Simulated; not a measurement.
# Er2Ge2Au2, PBE: a self-consistent calculation at fixed positions

Program: an electronic-structure code (development build), plane waves with its own PAW datasets. The cell is a known structure type with other elements put in, at an estimated volume. It was generated, and needn't be a real material.

## Input

Lengths are in Å, energies in eV and positions fractional. Keys for the starting density, mixing and convergence are left out.

```yaml
crystal:
  lattice:
    - [2.2017064, 3.81346702, 0.0]
    - [-2.2017064, 3.81346702, 0.0]
    - [0.0, 0.0, 6.99709582]
  atoms:
    - { symbol: Er, position: [0.0, 0.0, 0.0012], spin: 3.0 }
    - { symbol: Er, position: [0.0, 0.0, 0.5012], spin: -3.0 }
    - { symbol: Ge, position: [0.3333, 0.3334, 0.298] }
    - { symbol: Ge, position: [0.6666, 0.6667, 0.798] }
    - { symbol: Au, position: [0.3333, 0.3334, 0.7] }
    - { symbol: Au, position: [0.6666, 0.6667, 0.2] }
kpoints:
  mp_grid: { grid: [5, 5, 3], shift: [0.0, 0.0, 0.0] }
magnetization:
  spin_polarized: true
scf:
  occupations: { method: methfessel_paxton, width: 0.023 }
hamiltonian:
  pseudopotentials: { kind: paw }
  xc: pbe
basis:
  ecutwfc: 420
```

## Result

- Free energy: -59067.4223 eV per cell, -9844.5704 eV per atom (its zero depends on the PAW datasets)
- Energy extrapolated to zero smearing: -59067.4225 eV per cell
- Valence electrons: 110
- k-points at the start of the run: 38
- Spin: collinear
- Total spin moment of the cell: about 0.0 μB

Electrons near each atom are the smooth valence density's integral over a sphere (radii in Å: Er 1.40, Ge 1.40, Au 1.40). The spheres may overlap, only waves up to 11 Å⁻¹ are summed, and the values aren't ionic charges. The spin moments are the program's own, from other spheres that don't overlap.

| Atom | Electrons | Spin moment, μB |
|---|---|---|
| Er 1 | 20.03 | 2.62 |
| Er 2 | 20.03 | -2.62 |
| Ge 3 | 13.18 | 0.00 |
| Ge 4 | 13.18 | 0.00 |
| Au 5 | 18.06 | 0.00 |
| Au 6 | 18.06 | 0.00 |

Long-wave Fourier components of the smooth valence density, as its integral over the cell times exp(-iG·r), in electrons:

| h k l | d, Å | Re | Im |
|---|---|---|---|
| 0 1 0 | 3.813 | 8.19 | 0.01 |
| 1 0 0 | 3.813 | 8.19 | -0.01 |
| 1 1 0 | 3.813 | 8.20 | 0.00 |
| 0 0 2 | 3.498 | -6.92 | -4.06 |
| 0 1 1 | 3.349 | 4.08 | 12.2 |
| 0 1 -1 | 3.349 | -4.07 | 12.2 |
| 1 0 1 | 3.349 | 4.07 | 12.2 |
| 1 0 -1 | 3.349 | -4.08 | 12.2 |
| 1 1 1 | 3.349 | -4.07 | -12.2 |
| 1 1 -1 | 3.349 | 4.07 | -12.2 |
| 0 1 2 | 2.578 | 41.3 | 0.47 |
| 0 1 -2 | 2.578 | 41.3 | -0.48 |
| 1 0 2 | 2.578 | 41.3 | 0.48 |
| 1 0 -2 | 2.578 | 41.3 | -0.47 |

This state isn't known to be the ground state. An open f shell has many self-consistent states, and a run often ends in a higher one.
